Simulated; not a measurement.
# S4Si2Se, PBE: a self-consistent calculation at fixed positions

Program: an electronic-structure code (development build), plane waves with its own PAW datasets. The cell is a crystal's, with a point defect. It was generated, and needn't be a real material.

## Input

Lengths are in Å, energies in eV and positions fractional. Keys for the starting density, mixing and convergence are left out.

```yaml
crystal:
  lattice:
    - [0.023051, 6.042188, -0.170101]
    - [5.963133, 0.023051, 0.00535]
    - [2.98879, 3.169422, -4.762666]
  atoms:
    - { symbol: S, position: [0.363983, 0.322263, 0.77057] }
    - { symbol: S, position: [0.648832, 0.121644, 0.250954] }
    - { symbol: S, position: [0.878003, 0.884604, 0.760898] }
    - { symbol: S, position: [0.116777, 0.633969, 0.23801] }
    - { symbol: Si, position: [0.000306, 0.020354, 0.991199] }
    - { symbol: Si, position: [0.758177, 0.235091, 0.497347] }
    - { symbol: Se, position: [0.320114, 0.305196, 0.162376] }
kpoints:
  mp_grid: { grid: [4, 4, 4], shift: [0.5, 0.5, 0.0] }
magnetization:
  spin_polarized: false
scf:
  occupations: { method: fermi_dirac }
  lower_state_search: "off"
hamiltonian:
  pseudopotentials: { kind: paw }
  xc: pbe
basis:
  ecutwfc: 420
```

## Result

- Free energy: -10347.8834 eV per cell, -1478.2691 eV per atom (its zero depends on the PAW datasets)
- Energy extrapolated to zero smearing: -10347.8165 eV per cell
- Valence electrons: 48
- k-points at the start of the run: 32
- Spin: not polarised

Electrons near each atom are the smooth valence density's integral over a sphere (radii in Å: S 1.32, Si 1.40, Se 1.40). The spheres may overlap, only waves up to 11 Å⁻¹ are summed, and the values aren't ionic charges.

| Atom | Electrons |
|---|---|
| S 1 | 5.45 |
| S 2 | 5.36 |
| S 3 | 5.19 |
| S 4 | 5.23 |
| Si 5 | 3.47 |
| Si 6 | 3.20 |
| Se 7 | 15.00 |

Long-wave Fourier components of the smooth valence density, as its integral over the cell times exp(-iG·r), in electrons:

| h k l | d, Å | Re | Im |
|---|---|---|---|
| 1 0 1 | 5.208 | -10.4 | -4.60 |
| 0 1 0 | 5.032 | -0.39 | -16.1 |
| 0 1 1 | 5.023 | -10.3 | 0.51 |
| 1 0 0 | 4.943 | -2.31 | -9.58 |
| 0 0 1 | 4.675 | 8.10 | -11.3 |
| 1 1 1 | 4.258 | 3.11 | 11.5 |
| 1 -1 0 | 4.225 | 12.8 | -1.22 |
| 1 1 2 | 3.211 | 12.9 | -7.88 |
| 1 -1 1 | 3.202 | 8.46 | 1.07 |
| 1 1 0 | 3.089 | -6.07 | 18.1 |
| 1 -1 -1 | 3.071 | 8.24 | -2.02 |
| 2 0 1 | 3.017 | -4.81 | 10.8 |
| 0 2 1 | 2.982 | -6.38 | 9.89 |
| 1 0 2 | 2.836 | -6.20 | 8.39 |

This state isn't known to be the ground state.
